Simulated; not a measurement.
# Ag2Cd4Au2, PBEsol: a self-consistent calculation at fixed positions

Program: an electronic-structure code (development build), plane waves with its own PAW datasets. The cell is strained, with displaced atoms. It was generated, and needn't be a real material.

## Input

Lengths are in Å, energies in eV and positions fractional. Keys for the starting density, mixing and convergence are left out.

```yaml
crystal:
  lattice:
    - [-3.268102, -0.01836, 3.232412]
    - [3.127016, -0.052128, 3.091327]
    - [-0.033767, 6.729853, -0.070488]
  atoms:
    - { symbol: Ag, position: [0.020199, 0.040459, 0.97734] }
    - { symbol: Ag, position: [0.527154, 0.487814, 0.497309] }
    - { symbol: Cd, position: [0.028632, 0.545608, 0.264405] }
    - { symbol: Cd, position: [0.43415, 0.982556, 0.770252] }
    - { symbol: Cd, position: [0.00183, 0.538839, 0.763334] }
    - { symbol: Cd, position: [0.485967, 0.022123, 0.253195] }
    - { symbol: Au, position: [0.056042, 0.964204, 0.486699] }
    - { symbol: Au, position: [0.501243, 0.491268, 0.968451] }
kpoints:
  mp_grid: { grid: [4, 4, 3], shift: [0.0, 0.0, 0.5] }
magnetization:
  spin_polarized: false
scf:
  occupations: { method: gaussian, width: 0.0118 }
  lower_state_search: "off"
hamiltonian:
  pseudopotentials: { kind: paw }
  xc: pbesol
basis:
  ecutwfc: 420
```

## Result

- Free energy: -73793.4245 eV per cell, -9224.1781 eV per atom (its zero depends on the PAW datasets)
- Energy extrapolated to zero smearing: -73793.4244 eV per cell
- Valence electrons: 156
- k-points at the start of the run: 26
- Spin: not polarised

Electrons near each atom are the smooth valence density's integral over a sphere (radii in Å: Ag 1.40, Cd 1.40, Au 1.40). The spheres may overlap, only waves up to 11 Å⁻¹ are summed, and the values aren't ionic charges.

| Atom | Electrons |
|---|---|
| Ag 1 | 18.33 |
| Ag 2 | 18.19 |
| Cd 3 | 19.04 |
| Cd 4 | 19.21 |
| Cd 5 | 19.06 |
| Cd 6 | 18.96 |
| Au 7 | 18.15 |
| Au 8 | 18.03 |

Long-wave Fourier components of the smooth valence density, as its integral over the cell times exp(-iG·r), in electrons:

| h k l | d, Å | Re | Im |
|---|---|---|---|
| 0 0 1 | 6.728 | 1.37 | 3.97 |
| 1 0 0 | 4.596 | 0.35 | -15.8 |
| 0 1 0 | 4.396 | 0.08 | 5.54 |
| 1 0 -1 | 3.809 | -1.69 | -0.01 |
| 1 0 1 | 3.781 | 2.52 | 0.14 |
| 0 1 -1 | 3.719 | 5.29 | -4.27 |
| 0 1 1 | 3.642 | 0.86 | -7.86 |
| 0 0 2 | 3.364 | -5.66 | 20.7 |
| 1 -1 0 | 3.195 | -6.02 | -21.2 |
| 1 1 0 | 3.159 | -2.24 | -3.55 |
| 1 -1 1 | 2.899 | 2.48 | 13.1 |
| 1 1 -1 | 2.884 | -12.4 | -6.08 |
| 1 -1 -1 | 2.874 | -1.33 | 5.84 |
| 1 1 1 | 2.836 | 7.80 | 1.00 |

This state isn't known to be the ground state.
